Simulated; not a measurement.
# Ca4Cd2As4, PBE: a self-consistent calculation at fixed positions

Program: an electronic-structure code (development build), plane waves with its own PAW datasets. The cell is strained, with displaced atoms. It was generated, and needn't be a real material.

## Input

Lengths are in Å, energies in eV and positions fractional. Keys for the starting density, mixing and convergence are left out.

```yaml
crystal:
  lattice:
    - [4.179511, -0.048913, -0.097357]
    - [2.183282, -8.222644, -0.447632]
    - [0.161087, -0.345231, -6.932957]
  atoms:
    - { symbol: Ca, position: [0.291733, 0.414278, 0.452319] }
    - { symbol: Ca, position: [0.62065, 0.620936, 0.929713] }
    - { symbol: Ca, position: [0.517149, 0.065892, 0.773335] }
    - { symbol: Ca, position: [0.435819, 0.98771, 0.244609] }
    - { symbol: Cd, position: [0.046193, 0.788456, 0.6205] }
    - { symbol: Cd, position: [0.945809, 0.220192, 0.109712] }
    - { symbol: As, position: [0.075119, 0.867637, 0.992428] }
    - { symbol: As, position: [0.923363, 0.138494, 0.493346] }
    - { symbol: As, position: [0.294969, 0.391173, 0.958788] }
    - { symbol: As, position: [0.675272, 0.642877, 0.469907] }
kpoints:
  mp_grid: { grid: [5, 3, 3], shift: [0.0, 0.0, 0.0] }
magnetization:
  spin_polarized: false
scf:
  occupations: { method: fermi_dirac }
  lower_state_search: "off"
hamiltonian:
  pseudopotentials: { kind: paw }
  xc: pbe
basis:
  ecutwfc: 420
```

## Result

- Free energy: -43208.0175 eV per cell, -4320.8017 eV per atom (its zero depends on the PAW datasets)
- Energy extrapolated to zero smearing: -43208.0157 eV per cell
- Valence electrons: 140
- k-points at the start of the run: 23
- Spin: not polarised

Electrons near each atom are the smooth valence density's integral over a sphere (radii in Å: Ca 1.40, Cd 1.40, As 1.40). The spheres may overlap, only waves up to 11 Å⁻¹ are summed, and the values aren't ionic charges.

| Atom | Electrons |
|---|---|
| Ca 1 | 8.46 |
| Ca 2 | 8.57 |
| Ca 3 | 8.60 |
| Ca 4 | 8.62 |
| Cd 5 | 18.85 |
| Cd 6 | 18.94 |
| As 7 | 14.17 |
| As 8 | 14.20 |
| As 9 | 14.19 |
| As 10 | 14.15 |

Long-wave Fourier components of the smooth valence density, as its integral over the cell times exp(-iG·r), in electrons:

| h k l | d, Å | Re | Im |
|---|---|---|---|
| 0 1 0 | 8.167 | 9.82 | 0.23 |
| 0 0 1 | 6.903 | 1.70 | 3.03 |
| 0 1 1 | 5.545 | -18.4 | -16.9 |
| 0 1 -1 | 5.035 | 19.3 | -13.8 |
| 0 2 0 | 4.083 | -16.9 | -3.18 |
| 1 1 0 | 4.065 | 14.9 | -0.28 |
| 1 0 0 | 4.026 | 22.4 | -3.83 |
| 0 2 1 | 3.675 | -1.40 | 21.1 |
| 1 1 1 | 3.611 | -21.9 | -1.17 |
| 1 0 1 | 3.507 | 2.94 | -14.6 |
| 0 0 2 | 3.451 | 42.4 | -7.75 |
| 1 0 -1 | 3.449 | -5.43 | -12.8 |
| 1 1 -1 | 3.403 | 24.6 | -3.28 |
| 0 2 -1 | 3.373 | 6.63 | 23.9 |

This state isn't known to be the ground state.
